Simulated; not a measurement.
# Cr2F4, PBE: a self-consistent calculation at fixed positions

Program: an electronic-structure code (development build), plane waves with its own PAW datasets. The cell is a known structure type with other elements put in, at an estimated volume. It was generated, and needn't be a real material.

## Input

Lengths are in Å, energies in eV and positions fractional. Keys for the starting density, mixing and convergence are left out.

```yaml
crystal:
  lattice:
    - [4.89472094, 0.0, 0.0]
    - [0.0, 4.89472094, 0.0]
    - [0.0, 0.0, 3.21755302]
  atoms:
    - { symbol: Cr, position: [0.0, 0.0, 0.0], spin: 4.0 }
    - { symbol: Cr, position: [0.5, 0.5, 0.5], spin: -4.0 }
    - { symbol: F, position: [0.304, 0.304, 0.0] }
    - { symbol: F, position: [0.696, 0.696, 0.0] }
    - { symbol: F, position: [0.804, 0.196, 0.5] }
    - { symbol: F, position: [0.196, 0.804, 0.5] }
kpoints:
  mp_grid: { grid: [4, 4, 6], shift: [0.0, 0.0, 0.5] }
magnetization:
  spin_polarized: true
scf:
  occupations: { method: fermi_dirac }
hamiltonian:
  pseudopotentials: { kind: paw }
  xc: pbe
basis:
  ecutwfc: 420
```

## Result

- Free energy: -9990.8334 eV per cell, -1665.1389 eV per atom (its zero depends on the PAW datasets)
- Energy extrapolated to zero smearing: -9990.7820 eV per cell
- Valence electrons: 56
- k-points at the start of the run: 21
- Spin: collinear
- Total spin moment of the cell: about -8.0 μB

Electrons near each atom are the smooth valence density's integral over a sphere (radii in Å: Cr 1.40, F 0.96). The spheres may overlap, only waves up to 11 Å⁻¹ are summed, and the values aren't ionic charges. The spin moments are the program's own, from other spheres that don't overlap.

| Atom | Electrons | Spin moment, μB |
|---|---|---|
| Cr 1 | 13.21 | -3.25 |
| Cr 2 | 13.21 | -3.25 |
| F 3 | 6.73 | -0.04 |
| F 4 | 6.73 | -0.04 |
| F 5 | 6.73 | -0.04 |
| F 6 | 6.73 | -0.04 |

Long-wave Fourier components of the smooth valence density, as the integral over the cell of the density times exp(-iG·r), in electrons:

| h k l | d, Å | Re | Im |
|---|---|---|---|
| 1 1 0 | 3.461 | 22.8 | 0.00 |
| 1 -1 0 | 3.461 | 22.8 | 0.00 |
| 0 1 1 | 2.689 | 10.6 | 0.00 |
| 0 1 -1 | 2.689 | 10.6 | 0.00 |
| 1 0 1 | 2.689 | 10.6 | 0.00 |
| 1 0 -1 | 2.689 | 10.6 | 0.00 |
| 0 2 0 | 2.447 | 1.39 | 0.00 |
| 2 0 0 | 2.447 | 1.39 | 0.00 |
| 1 1 1 | 2.357 | -16.6 | 0.00 |
| 1 1 -1 | 2.357 | -16.6 | 0.00 |
| 1 -1 1 | 2.357 | 16.6 | 0.00 |
| 1 -1 -1 | 2.357 | 16.6 | 0.00 |
| 1 2 0 | 2.189 | 10.4 | 0.00 |
| 1 -2 0 | 2.189 | -10.4 | 0.00 |

This state isn't known to be the ground state.
